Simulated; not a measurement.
# LiPdIr2V2, PBE: a self-consistent calculation at fixed positions

Program: an electronic-structure code (development build), plane waves with its own PAW datasets. The cell is a stack of two films. It was generated, and needn't be a real material.

## Input

Lengths are in Å, energies in eV and positions fractional. Keys for the starting density, mixing and convergence are left out.

```yaml
crystal:
  lattice:
    - [4.050502, 0.034912, -0.011573]
    - [-0.027948, -3.234255, 0.035723]
    - [-0.020014, -0.077171, 6.73804]
  atoms:
    - { symbol: Li, position: [0.190341, 0.892194, 0.199798] }
    - { symbol: Pd, position: [0.694293, 0.335384, 0.146365] }
    - { symbol: Ir, position: [0.933954, 0.40672, 0.447268] }
    - { symbol: V, position: [0.940503, 0.972664, 0.782009] }
    - { symbol: V, position: [0.445198, 0.946887, 0.495889] }
    - { symbol: Ir, position: [0.38584, 0.456433, 0.773513] }
kpoints:
  mp_grid: { grid: [5, 6, 3], shift: [0.0, 0.5, 0.5] }
magnetization:
  spin_polarized: false
scf:
  occupations: { method: fermi_dirac }
  lower_state_search: "off"
hamiltonian:
  pseudopotentials: { kind: paw }
  xc: pbe
basis:
  ecutwfc: 420
```

## Result

- Free energy: -36872.0892 eV per cell, -6145.3482 eV per atom (its zero depends on the PAW datasets)
- Energy extrapolated to zero smearing: -36871.9739 eV per cell
- Valence electrons: 81
- k-points at the start of the run: 45
- Spin: not polarised

Electrons near each atom are the smooth valence density's integral over a sphere (radii in Å: Li 1.40, Pd 1.40, Ir 1.40, V 1.40). The spheres may overlap, only waves up to 11 Å⁻¹ are summed, and the values aren't ionic charges.

| Atom | Electrons |
|---|---|
| Li 1 | 3.37 |
| Pd 2 | 17.51 |
| Ir 3 | 16.31 |
| V 4 | 12.40 |
| V 5 | 12.63 |
| Ir 6 | 16.18 |

Long-wave Fourier components of the smooth valence density, as its integral over the cell times exp(-iG·r), in electrons:

| h k l | d, Å | Re | Im |
|---|---|---|---|
| 0 0 1 | 6.737 | -10.7 | 5.67 |
| 1 0 0 | 4.050 | -2.08 | 8.16 |
| 1 0 -1 | 3.480 | -16.5 | 5.52 |
| 1 0 1 | 3.463 | 10.1 | 4.72 |
| 0 0 2 | 3.368 | -6.19 | 0.45 |
| 0 1 0 | 3.233 | -6.95 | -13.8 |
| 0 1 1 | 2.941 | -10.2 | 1.08 |
| 0 1 -1 | 2.890 | 4.11 | -7.55 |
| 1 0 -2 | 2.597 | -7.68 | -6.48 |
| 1 0 2 | 2.583 | 6.14 | 10.1 |
| 1 -1 0 | 2.548 | -7.72 | -2.97 |
| 1 1 0 | 2.506 | 11.7 | -3.53 |
| 1 -1 -1 | 2.400 | 24.0 | -26.4 |
| 1 -1 1 | 2.367 | 1.04 | 15.6 |

This state isn't known to be the ground state.
